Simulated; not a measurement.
# Sr2Si4Pd4, r2SCAN: a self-consistent calculation at fixed positions

Program: an electronic-structure code (development build), plane waves with its own PAW datasets. The cell is a known structure type with other elements put in, then strained and with its atoms displaced. It was generated, and needn't be a real material.

## Input

Lengths are in Å, energies in eV and positions fractional. Keys for the starting density, mixing and convergence are left out.

```yaml
crystal:
  lattice:
    - [0.00027, 5.13304, 3.294122]
    - [0.04052, -5.141719, 3.307663]
    - [5.821645, -0.018608, -3.264607]
  atoms:
    - { symbol: Sr, position: [0.942407, 0.968566, 0.990449] }
    - { symbol: Sr, position: [0.791542, 0.233236, 0.489511] }
    - { symbol: Si, position: [0.324152, 0.687269, 0.016002] }
    - { symbol: Si, position: [0.687519, 0.320997, 0.972047] }
    - { symbol: Si, position: [0.424964, 0.573391, 0.52687] }
    - { symbol: Si, position: [0.093896, 0.895457, 0.534851] }
    - { symbol: Pd, position: [0.405025, 0.380871, 0.772643] }
    - { symbol: Pd, position: [0.647017, 0.635627, 0.247241] }
    - { symbol: Pd, position: [0.366076, 0.885986, 0.775674] }
    - { symbol: Pd, position: [0.09748, 0.631158, 0.23948] }
kpoints:
  mp_grid: { grid: [4, 4, 3], shift: [0.0, 0.5, 0.0] }
magnetization:
  spin_polarized: false
scf:
  occupations: { method: fermi_dirac, width: 0.0434 }
  lower_state_search: "off"
hamiltonian:
  pseudopotentials: { kind: paw }
  xc: r2scan
basis:
  ecutwfc: 500
```

## Result

- Free energy: -37613.6784 eV per cell, -3761.3678 eV per atom (its zero depends on the PAW datasets)
- Energy extrapolated to zero smearing: -37613.6627 eV per cell
- Valence electrons: 108
- k-points at the start of the run: 24
- Spin: not polarised

Electrons near each atom are the smooth valence density's integral over a sphere (radii in Å: Sr 1.40, Si 1.40, Pd 1.40). The spheres may overlap, only waves up to 11 Å⁻¹ are summed, and the values aren't ionic charges.

| Atom | Electrons |
|---|---|
| Sr 1 | 8.05 |
| Sr 2 | 8.02 |
| Si 3 | 3.80 |
| Si 4 | 4.21 |
| Si 5 | 3.49 |
| Si 6 | 4.33 |
| Pd 7 | 17.84 |
| Pd 8 | 17.61 |
| Pd 9 | 18.02 |
| Pd 10 | 17.81 |

Long-wave Fourier components of the smooth valence density, as its integral over the cell times exp(-iG·r), in electrons:

| h k l | d, Å | Re | Im |
|---|---|---|---|
| 0 0 1 | 5.842 | 6.23 | 0.93 |
| 1 -1 0 | 5.137 | -0.38 | -5.15 |
| 0 1 0 | 5.050 | -14.7 | 19.5 |
| 1 0 0 | 5.023 | -13.2 | -9.58 |
| 1 0 -1 | 4.999 | -23.1 | 20.3 |
| 0 1 -1 | 4.992 | -18.7 | -14.0 |
| 1 -1 -1 | 3.873 | 5.79 | -2.29 |
| 1 -1 1 | 3.843 | 6.82 | -1.01 |
| 1 1 -1 | 3.301 | -0.59 | -3.89 |
| 0 1 1 | 3.212 | 21.2 | 22.4 |
| 1 0 1 | 3.197 | 18.9 | -24.9 |
| 1 0 -2 | 3.178 | 17.3 | 23.5 |
| 0 1 -2 | 3.168 | 17.3 | -22.6 |
| 1 -2 0 | 2.954 | -15.2 | 11.1 |

This state isn't known to be the ground state.
